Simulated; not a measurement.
# Co4B4, PBE: a self-consistent calculation at fixed positions

Program: an electronic-structure code (development build), plane waves with its own PAW datasets. The cell is a known structure type with other elements put in, then strained and with its atoms displaced. It was generated, and needn't be a real material.

## Input

Lengths are in Å, energies in eV and positions fractional. Keys for the starting density, mixing and convergence are left out.

```yaml
crystal:
  lattice:
    - [3.922881, 0.029955, 0.108805]
    - [0.029955, 3.870228, -0.026943]
    - [0.108805, -0.026943, 3.914328]
  atoms:
    - { symbol: Co, position: [0.164307, 0.138651, 0.134909] }
    - { symbol: Co, position: [0.310099, 0.902748, 0.642328] }
    - { symbol: Co, position: [0.648715, 0.382303, 0.799227] }
    - { symbol: Co, position: [0.849965, 0.72337, 0.385465] }
    - { symbol: B, position: [0.831418, 0.884667, 0.827593] }
    - { symbol: B, position: [0.656009, 0.162152, 0.350476] }
    - { symbol: B, position: [0.342765, 0.672928, 0.155541] }
    - { symbol: B, position: [0.186799, 0.314788, 0.681952] }
kpoints:
  mp_grid: { grid: [5, 5, 5], shift: [0.0, 0.5, 0.5] }
magnetization:
  spin_polarized: false
scf:
  occupations: { method: fermi_dirac }
  lower_state_search: "off"
hamiltonian:
  pseudopotentials: { kind: paw }
  xc: pbe
basis:
  ecutwfc: 420
```

## Result

- Free energy: -21125.8894 eV per cell, -2640.7362 eV per atom (its zero depends on the PAW datasets)
- Energy extrapolated to zero smearing: -21125.8173 eV per cell
- Valence electrons: 80
- k-points at the start of the run: 63
- Spin: not polarised

Electrons near each atom are the smooth valence density's integral over a sphere (radii in Å: Co 1.39, B 1.15). The spheres may overlap, only waves up to 11 Å⁻¹ are summed, and the values aren't ionic charges.

| Atom | Electrons |
|---|---|
| Co 1 | 18.28 |
| Co 2 | 18.63 |
| Co 3 | 18.11 |
| Co 4 | 18.20 |
| B 5 | 3.37 |
| B 6 | 3.31 |
| B 7 | 3.09 |
| B 8 | 3.79 |

Long-wave Fourier components of the smooth valence density, as the integral over the cell of the density times exp(-iG·r), in electrons:

| h k l | d, Å | Re | Im |
|---|---|---|---|
| 1 0 0 | 3.918 | 1.53 | -2.59 |
| 0 0 1 | 3.909 | -5.81 | 4.92 |
| 0 1 0 | 3.870 | 8.68 | 1.28 |
| 1 0 1 | 2.848 | -2.30 | -22.5 |
| 1 1 0 | 2.775 | 0.11 | -18.1 |
| 0 1 -1 | 2.770 | -6.08 | -14.9 |
| 1 -1 0 | 2.732 | 9.27 | -27.0 |
| 0 1 1 | 2.731 | 1.32 | -24.8 |
| 1 0 -1 | 2.693 | 1.23 | 13.0 |
| 1 1 1 | 2.295 | 12.5 | 14.5 |
| 1 -1 1 | 2.292 | 15.2 | -13.3 |
| 1 1 -1 | 2.233 | 1.46 | -23.1 |
| 1 -1 -1 | 2.189 | -1.37 | 23.3 |
| 2 0 0 | 1.959 | -17.9 | -1.80 |

This state isn't known to be the ground state. Spin polarisation was switched off, and a magnetic state may lie much lower.
